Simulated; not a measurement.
# YbPb, PBE: a self-consistent calculation at fixed positions

Program: an electronic-structure code (development build), plane waves with its own PAW datasets. The cell is a known structure type with other elements put in, at an estimated volume. It was generated, and needn't be a real material.

## Input

Lengths are in Å, energies in eV and positions fractional. Keys for the starting density, mixing and convergence are left out.

```yaml
crystal:
  lattice:
    - [3.508735, 0.0, 0.0]
    - [0.0, 3.508735, 0.0]
    - [0.0, 0.0, 4.35482]
  atoms:
    - { symbol: Yb, position: [0.0, 0.0, 0.0] }
    - { symbol: Pb, position: [0.5, 0.5, 0.5] }
kpoints:
  mp_grid: { grid: [5, 5, 4], shift: [0.0, 0.0, 0.0] }
magnetization:
  spin_polarized: false
scf:
  occupations: { method: cold, width: 0.016 }
  lower_state_search: "off"
hamiltonian:
  pseudopotentials: { kind: paw }
  xc: pbe
basis:
  ecutwfc: 420
```

## Result

- Free energy: -25702.1956 eV per cell, -12851.0978 eV per atom (its zero depends on the PAW datasets)
- Energy extrapolated to zero smearing: -25702.1956 eV per cell
- Valence electrons: 38
- k-points at the start of the run: 18
- Spin: not polarised

Electrons near each atom are the smooth valence density's integral over a sphere (radii in Å: Yb 1.40, Pb 1.40). The spheres may overlap, only waves up to 11 Å⁻¹ are summed, and the values aren't ionic charges.

| Atom | Electrons |
|---|---|
| Yb 1 | 22.08 |
| Pb 2 | 12.17 |

Long-wave Fourier components of the smooth valence density, as its integral over the cell times exp(-iG·r), in electrons:

| h k l | d, Å | Re | Im |
|---|---|---|---|
| 0 0 1 | 4.355 | 9.38 | 0.00 |
| 0 1 0 | 3.509 | 9.11 | 0.00 |
| 1 0 0 | 3.509 | 9.11 | 0.00 |
| 0 1 1 | 2.732 | 22.2 | 0.00 |
| 0 1 -1 | 2.732 | 22.2 | 0.00 |
| 1 0 1 | 2.732 | 22.2 | 0.00 |
| 1 0 -1 | 2.732 | 22.2 | 0.00 |
| 1 1 0 | 2.481 | 20.5 | 0.00 |
| 1 -1 0 | 2.481 | 20.5 | 0.00 |
| 0 0 2 | 2.177 | 17.8 | 0.00 |
| 1 1 1 | 2.156 | 8.15 | 0.00 |
| 1 1 -1 | 2.156 | 8.15 | 0.00 |
| 1 -1 1 | 2.156 | 8.15 | 0.00 |
| 1 -1 -1 | 2.156 | 8.15 | 0.00 |

This state isn't known to be the ground state.
